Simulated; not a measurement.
# Se2CrRb, a composed functional: a self-consistent calculation at fixed positions

Program: an electronic-structure code (development build), plane waves with its own PAW datasets. The cell is a known structure type with other elements put in, then strained and with its atoms displaced. It was generated, and needn't be a real material.

## Input

Lengths are in Å, energies in eV and positions fractional. Keys for the starting density, mixing and convergence are left out.

```yaml
crystal:
  lattice:
    - [-0.002681, 3.842768, -0.015938]
    - [3.309241, -1.923706, -0.008838]
    - [-1.064653, 1.953151, -7.507769]
  atoms:
    - { symbol: Se, position: [0.748689, 0.663363, 0.169001], spin: 0.0 }
    - { symbol: Se, position: [0.134378, 0.232383, 0.833158], spin: 0.0 }
    - { symbol: Cr, position: [0.518111, 0.020076, 0.946056], spin: 3.0 }
    - { symbol: Rb, position: [0.964156, 0.478089, 0.523378], spin: 0.0 }
kpoints:
  mp_grid: { grid: [3, 3, 1], shift: [0, 0, 0] }
magnetization:
  spin_polarized: true
scf:
  occupations: { method: cold, width: 0.0211 }
hamiltonian:
  pseudopotentials: { kind: paw }
  xc: { preset: r2scan0, exx: 0.368 }
basis:
  ecutwfc: 500
```

## Result

The hybrid ran on the mesh above. Its free energy and density were then corrected to a 6×6×3 mesh, by adding the change that an r2SCAN run showed between the two meshes.

- Free energy: -17614.9622 eV per cell, -4403.7406 eV per atom (its zero depends on the PAW datasets)
- Valence electrons: 55
- k-points at the start of the run: 5
- Spin: collinear
- Total spin moment of the cell: about 3.0 μB

Electrons near each atom are the smooth valence density's integral over a sphere (radii in Å: Se 1.40, Cr 1.40, Rb 1.40). The spheres may overlap, only waves up to 11 Å⁻¹ are summed, and the values aren't ionic charges. The spin moments are the program's own, from other spheres that don't overlap.

| Atom | Electrons | Spin moment, μB |
|---|---|---|
| Se 1 | 15.05 | -0.23 |
| Se 2 | 15.56 | -0.08 |
| Cr 3 | 13.44 | 2.82 |
| Rb 4 | 7.50 | 0.00 |

Long-wave Fourier components of the smooth valence density, as its integral over the cell times exp(-iG·r), in electrons:

| h k l | d, Å | Re | Im |
|---|---|---|---|
| 0 0 1 | 7.505 | 19.4 | 5.23 |
| 0 0 2 | 3.752 | 0.30 | 5.18 |
| 1 -1 1 | 3.290 | -6.01 | -3.64 |
| 1 0 0 | 3.279 | 2.38 | 5.01 |
| 0 1 0 | 3.277 | 0.44 | -3.53 |
| 1 0 1 | 3.196 | 7.12 | 5.49 |
| 1 -1 0 | 3.187 | 4.94 | 0.26 |
| 0 1 -1 | 3.165 | -7.62 | -10.2 |
| 1 -1 2 | 2.865 | -29.9 | -5.50 |
| 0 1 1 | 2.865 | 27.8 | 6.84 |
| 1 0 -1 | 2.845 | -24.3 | -2.45 |
| 1 0 2 | 2.688 | 7.98 | -0.43 |
| 1 -1 -1 | 2.672 | 13.1 | 4.35 |
| 0 1 -2 | 2.653 | -11.0 | -12.5 |

This state isn't known to be the ground state.
